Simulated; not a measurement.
# Au6Sn6K2, PBE: a self-consistent calculation at fixed positions

Program: an electronic-structure code (development build), plane waves with its own PAW datasets. The cell is disordered. It was generated, and needn't be a real material.

## Input

Lengths are in Å, energies in eV and positions fractional. Keys for the starting density, mixing and convergence are left out.

```yaml
crystal:
  lattice:
    - [6.099234, 0.618354, -0.041031]
    - [0.304022, 7.954115, -1.490836]
    - [-0.093558, 1.261913, 7.140841]
  atoms:
    - { symbol: Au, position: [0.145211, 0.828074, 0.090886] }
    - { symbol: Au, position: [0.667808, 0.926308, 0.504113] }
    - { symbol: Au, position: [0.9181, 0.2671, 0.709937] }
    - { symbol: Au, position: [0.02304, 0.542649, 0.915496] }
    - { symbol: Au, position: [0.207258, 0.038177, 0.501193] }
    - { symbol: Au, position: [0.480901, 0.277484, 0.588519] }
    - { symbol: Sn, position: [0.070858, 0.74178, 0.613082] }
    - { symbol: Sn, position: [0.306681, 0.533749, 0.347068] }
    - { symbol: Sn, position: [0.847827, 0.624487, 0.271835] }
    - { symbol: Sn, position: [0.337366, 0.057891, 0.870278] }
    - { symbol: Sn, position: [0.477424, 0.142829, 0.227465] }
    - { symbol: Sn, position: [0.748336, 0.851127, 0.88543] }
    - { symbol: K, position: [0.528212, 0.511424, 0.943259] }
    - { symbol: K, position: [0.960548, 0.22226, 0.154573] }
kpoints:
  mp_grid: { grid: [3, 3, 3], shift: [0.5, 0.5, 0.0] }
magnetization:
  spin_polarized: false
scf:
  occupations: { method: fermi_dirac }
  lower_state_search: "off"
hamiltonian:
  pseudopotentials: { kind: paw }
  xc: pbe
basis:
  ecutwfc: 420
```

## Result

- Free energy: -118115.5797 eV per cell, -8436.8271 eV per atom (its zero depends on the PAW datasets)
- Energy extrapolated to zero smearing: -118115.4906 eV per cell
- Valence electrons: 216
- k-points at the start of the run: 14
- Spin: not polarised

Electrons near each atom are the smooth valence density's integral over a sphere (radii in Å: Au 1.40, Sn 1.40, K 1.40). The spheres may overlap, only waves up to 11 Å⁻¹ are summed, and the values aren't ionic charges.

| Atom | Electrons |
|---|---|
| Au 1 | 17.81 |
| Au 2 | 17.80 |
| Au 3 | 17.74 |
| Au 4 | 17.90 |
| Au 5 | 17.87 |
| Au 6 | 17.82 |
| Sn 7 | 12.31 |
| Sn 8 | 12.23 |
| Sn 9 | 12.22 |
| Sn 10 | 12.25 |
| Sn 11 | 12.27 |
| Sn 12 | 12.27 |
| K 13 | 7.94 |
| K 14 | 7.95 |

Long-wave Fourier components of the smooth valence density, as its integral over the cell times exp(-iG·r), in electrons:

| h k l | d, Å | Re | Im |
|---|---|---|---|
| 0 1 0 | 8.021 | 17.9 | 1.74 |
| 0 0 1 | 7.252 | -11.0 | 12.7 |
| 1 0 0 | 6.072 | 16.2 | -14.3 |
| 0 1 -1 | 5.408 | -33.0 | 14.3 |
| 0 1 1 | 5.351 | -4.97 | 21.8 |
| 1 1 0 | 5.198 | -21.8 | 20.5 |
| 1 0 -1 | 4.657 | 29.7 | -8.67 |
| 1 0 1 | 4.655 | 10.5 | 10.1 |
| 1 -1 0 | 4.549 | -13.7 | -32.7 |
| 1 1 -1 | 4.239 | -6.24 | -6.14 |
| 1 1 1 | 4.210 | 5.86 | -15.8 |
| 0 2 0 | 4.010 | 0.06 | -7.58 |
| 1 -1 1 | 3.864 | -18.8 | -8.09 |
| 1 -1 -1 | 3.844 | -6.22 | 0.64 |

This state isn't known to be the ground state.
